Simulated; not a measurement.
# H6FeAlMg, r2SCAN: a self-consistent calculation at fixed positions

Program: an electronic-structure code (development build), plane waves with its own PAW datasets. The cell is a crystal's, with a point defect. It was generated, and needn't be a real material.

## Input

Lengths are in Å, energies in eV and positions fractional. Keys for the starting density, mixing and convergence are left out.

```yaml
crystal:
  lattice:
    - [0.059828, 3.188699, 3.152797]
    - [3.185299, 0.002098, 3.210527]
    - [3.163576, 3.224705, 0.023821]
  atoms:
    - { symbol: H, position: [0.749909, 0.255216, 0.225216] }
    - { symbol: H, position: [0.240117, 0.76711, 0.216779] }
    - { symbol: H, position: [0.241236, 0.760826, 0.753357] }
    - { symbol: H, position: [0.774665, 0.242704, 0.754662] }
    - { symbol: H, position: [0.234709, 0.266424, 0.790588] }
    - { symbol: H, position: [0.782144, 0.771013, 0.218915] }
    - { symbol: Fe, position: [0.000721, 0.018979, 0.018999] }
    - { symbol: Al, position: [0.218228, 0.239471, 0.276839] }
    - { symbol: Mg, position: [0.728214, 0.789175, 0.772758] }
kpoints:
  mp_grid: { grid: [5, 5, 5], shift: [0.0, 0.0, 0.0] }
magnetization:
  spin_polarized: false
scf:
  occupations: { method: fermi_dirac }
  lower_state_search: "off"
hamiltonian:
  pseudopotentials: { kind: paw }
  xc: r2scan
total_charge: -2
basis:
  ecutwfc: 500
```

## Result

- Free energy: -7028.1999 eV per cell, -780.9111 eV per atom (its zero depends on the PAW datasets)
- Energy extrapolated to zero smearing: -7028.1514 eV per cell
- Valence electrons: 37
- k-points at the start of the run: 63
- Spin: not polarised

Electrons near each atom are the smooth valence density's integral over a sphere (radii in Å: H 0.66, Fe 1.40, Al 1.40, Mg 1.40). The spheres may overlap, only waves up to 11 Å⁻¹ are summed, and the values aren't ionic charges.

| Atom | Electrons |
|---|---|
| H 1 | 0.83 |
| H 2 | 0.83 |
| H 3 | 0.73 |
| H 4 | 0.76 |
| H 5 | 0.76 |
| H 6 | 0.78 |
| Fe 7 | 17.76 |
| Al 8 | 2.45 |
| Mg 9 | 9.34 |

Long-wave Fourier components of the smooth valence density, as its integral over the cell times exp(-iG·r), in electrons:

| h k l | d, Å | Re | Im |
|---|---|---|---|
| 1 1 1 | 3.697 | 10.7 | -9.52 |
| 0 1 0 | 3.694 | 14.9 | 4.89 |
| 0 0 1 | 3.659 | 14.3 | 5.05 |
| 1 0 0 | 3.604 | 12.3 | 6.52 |
| 1 0 1 | 3.205 | 5.52 | -1.54 |
| 1 1 0 | 3.169 | 5.60 | -0.75 |
| 0 1 1 | 3.144 | 5.72 | -0.18 |
| 0 1 -1 | 2.266 | 14.5 | -0.53 |
| 1 2 1 | 2.261 | 13.2 | -6.06 |
| 1 1 2 | 2.258 | 13.4 | -6.25 |
| 2 1 1 | 2.241 | 14.1 | -2.70 |
| 1 -1 0 | 2.231 | 13.8 | 3.36 |
| 1 0 -1 | 2.203 | 13.9 | 2.64 |
| 1 0 2 | 1.935 | 7.05 | -7.68 |

This state isn't known to be the ground state.
